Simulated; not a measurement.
# Tb2Sb4, r2SCAN: a self-consistent calculation at fixed positions

Program: an electronic-structure code (development build), plane waves with its own PAW datasets. The cell is a known structure type with other elements put in, then strained and with its atoms displaced. It was generated, and needn't be a real material.

## Input

Lengths are in Å, energies in eV and positions fractional. Keys for the starting density, mixing and convergence are left out.

```yaml
crystal:
  lattice:
    - [-2.581376, 4.1518, 4.310033]
    - [5.15685, -0.001026, -0.002552]
    - [2.57973, 4.145241, -4.304712]
  atoms:
    - { symbol: Tb, position: [0.795957, 0.571006, 0.731072] }
    - { symbol: Tb, position: [0.236756, 0.45192, 0.280289] }
    - { symbol: Sb, position: [0.224808, 0.155796, 0.910083] }
    - { symbol: Sb, position: [0.616832, 0.131701, 0.286945] }
    - { symbol: Sb, position: [0.797913, 0.842549, 0.114567] }
    - { symbol: Sb, position: [0.385756, 0.806715, 0.716965] }
kpoints:
  mp_grid: { grid: [3, 4, 3], shift: [0.0, 0.0, 0.5] }
magnetization:
  spin_polarized: false
scf:
  occupations: { method: fermi_dirac }
  lower_state_search: standard
hamiltonian:
  pseudopotentials: { kind: paw }
  xc: r2scan
basis:
  ecutwfc: 500
```

## Result

- Free energy: -45901.5306 eV per cell, -7650.2551 eV per atom (its zero depends on the PAW datasets)
- Energy extrapolated to zero smearing: -45901.3283 eV per cell
- Valence electrons: 98
- k-points at the start of the run: 19
- Spin: not polarised

Electrons near each atom are the smooth valence density's integral over a sphere (radii in Å: Tb 1.40, Sb 1.40). The spheres may overlap, only waves up to 11 Å⁻¹ are summed, and the values aren't ionic charges.

| Atom | Electrons |
|---|---|
| Tb 1 | 16.70 |
| Tb 2 | 16.70 |
| Sb 3 | 13.13 |
| Sb 4 | 13.12 |
| Sb 5 | 13.13 |
| Sb 6 | 13.12 |

Long-wave Fourier components of the smooth valence density, as its integral over the cell times exp(-iG·r), in electrons:

| h k l | d, Å | Re | Im |
|---|---|---|---|
| 1 0 0 | 5.979 | -7.42 | -0.88 |
| 0 0 1 | 5.971 | 9.91 | -1.34 |
| 1 -1 -1 | 4.426 | -5.56 | -2.26 |
| 0 1 0 | 4.422 | -2.54 | 4.38 |
| 1 -1 0 | 4.381 | 5.37 | 2.60 |
| 0 1 1 | 4.379 | -6.13 | -4.76 |
| 1 0 -1 | 4.306 | 6.98 | -1.91 |
| 1 0 1 | 4.149 | 6.82 | 1.01 |
| 2 -1 -1 | 3.073 | -12.3 | 0.55 |
| 1 -1 -2 | 3.071 | 14.7 | -2.33 |
| 1 1 0 | 3.070 | -21.5 | 3.56 |
| 0 1 -1 | 3.068 | 23.5 | 2.10 |
| 2 -1 0 | 3.028 | 36.7 | -6.16 |
| 1 1 1 | 3.026 | 35.2 | -1.39 |

This state isn't known to be the ground state.
